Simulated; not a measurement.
# SiAl, HSE06: a self-consistent calculation at fixed positions

Program: an electronic-structure code (development build), plane waves with its own PAW datasets. The system is an isolated atom, molecule or cluster in a periodic box.

## Input

Lengths are in Å, energies in eV and positions fractional. Keys for the starting density, mixing and convergence are left out.

```yaml
crystal:
  lattice:
    - [8.796547, 0.0, 0.0]
    - [0.0, 8.381688, 0.0]
    - [0.0, 0.0, 9.244289]
  atoms:
    - { symbol: Si, position: [0.459821485, 0.531886704, 0.406133757], spin: 0.5 }
    - { symbol: Al, position: [0.540178515, 0.468113296, 0.593866243], spin: 0.5 }
kpoints:
  mp_grid: { grid: [1, 1, 1], shift: [0, 0, 0] }
magnetization:
  spin_polarized: true
scf:
  occupations: { method: methfessel_paxton, width: 0.1561 }
hamiltonian:
  pseudopotentials: { kind: paw }
  xc: hse06
basis:
  ecutwfc: 420
```

## Result

- Free energy: -1167.2647 eV per cell, -583.6324 eV per atom (its zero depends on the PAW datasets)
- Energy extrapolated to zero smearing: -1167.2647 eV per cell
- Valence electrons: 7
- k-points at the start of the run: 1
- Spin: collinear
- Total spin moment of the cell: about 3.0 μB

Electrons near each atom are the smooth valence density's integral over a sphere (radii in Å: Si 1.40, Al 1.40). The spheres may overlap, only waves up to 11 Å⁻¹ are summed, and the values aren't ionic charges. The spin moments are the program's own, from other spheres that don't overlap.

| Atom | Electrons | Spin moment, μB |
|---|---|---|
| Si 1 | 3.14 | 0.33 |
| Al 2 | 2.15 | 0.13 |

Long-wave Fourier components of the smooth valence density, as its integral over the cell times exp(-iG·r), in electrons:

| h k l | d, Å | Re | Im |
|---|---|---|---|
| 0 0 1 | 9.244 | -4.89 | -0.63 |
| 1 0 0 | 8.796 | -5.70 | -0.28 |
| 0 1 0 | 8.382 | -5.68 | 0.22 |
| 1 0 1 | 6.372 | 3.27 | 0.79 |
| 1 0 -1 | 6.372 | 4.76 | -0.34 |
| 0 1 1 | 6.209 | 4.58 | 0.39 |
| 0 1 -1 | 6.209 | 3.41 | -0.75 |
| 1 1 0 | 6.068 | 4.91 | 0.05 |
| 1 -1 0 | 6.068 | 4.38 | 0.44 |
| 1 1 1 | 5.073 | -3.33 | -0.56 |
| 1 1 -1 | 5.073 | -3.59 | 0.48 |
| 1 -1 1 | 5.073 | -2.06 | -0.85 |
| 1 -1 -1 | 5.073 | -4.19 | 0.13 |
| 0 0 2 | 4.622 | 1.43 | 0.86 |

This state isn't known to be the ground state.
